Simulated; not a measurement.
# CaCN2, PBEsol: a self-consistent calculation at fixed positions

Program: an electronic-structure code (development build), plane waves with its own PAW datasets. The cell is strained, with displaced atoms. It was generated, and needn't be a real material.

## Input

Lengths are in Å, energies in eV and positions fractional. Keys for the starting density, mixing and convergence are left out.

```yaml
crystal:
  lattice:
    - [0.003091, -1.949131, 3.13206]
    - [1.439842, -1.589382, -3.19792]
    - [4.037754, 1.385399, 3.074742]
  atoms:
    - { symbol: Ca, position: [0.979596, 0.005413, 0.017103] }
    - { symbol: C, position: [0.490867, 0.523023, 0.498139] }
    - { symbol: "N", position: [0.582198, 0.416364, 0.227709] }
    - { symbol: "N", position: [0.41593, 0.544371, 0.750032] }
kpoints:
  mp_grid: { grid: [6, 5, 4], shift: [0.5, 0.5, 0.0] }
magnetization:
  spin_polarized: false
scf:
  occupations: { method: fermi_dirac, width: 0.1048 }
  lower_state_search: "off"
hamiltonian:
  pseudopotentials: { kind: paw }
  xc: pbesol
basis:
  ecutwfc: 420
```

## Result

- Free energy: -2800.5751 eV per cell, -700.1438 eV per atom (its zero depends on the PAW datasets)
- Energy extrapolated to zero smearing: -2800.5751 eV per cell
- Valence electrons: 24
- k-points at the start of the run: 60
- Spin: not polarised

Electrons near each atom are the smooth valence density's integral over a sphere (radii in Å: Ca 1.40, C 1.06, N 1.02). The spheres may overlap, only waves up to 11 Å⁻¹ are summed, and the values aren't ionic charges.

| Atom | Electrons |
|---|---|
| Ca 1 | 8.53 |
| C 2 | 4.92 |
| N 3 | 5.17 |
| N 4 | 5.27 |

Long-wave Fourier components of the smooth valence density, as the integral over the cell of the density times exp(-iG·r), in electrons:

| h k l | d, Å | Re | Im |
|---|---|---|---|
| 0 0 1 | 4.847 | 5.19 | -0.83 |
| 0 1 0 | 3.319 | -3.15 | -0.72 |
| 1 -1 1 | 3.150 | -1.77 | 0.12 |
| 1 0 0 | 3.120 | -2.65 | 0.58 |
| 1 -1 0 | 2.993 | 11.8 | 0.82 |
| 1 0 1 | 2.986 | 10.7 | 0.50 |
| 0 1 -1 | 2.974 | 9.87 | 0.21 |
| 0 1 1 | 2.551 | 3.86 | -1.41 |
| 0 0 2 | 2.424 | 0.63 | -1.78 |
| 1 -1 2 | 2.390 | 2.21 | -0.02 |
| 1 0 -1 | 2.367 | 2.91 | 1.33 |
| 1 0 2 | 2.199 | 7.25 | 0.21 |
| 1 -1 -1 | 2.195 | 6.68 | 0.09 |
| 0 1 -2 | 2.130 | 7.09 | 0.81 |

This state isn't known to be the ground state.
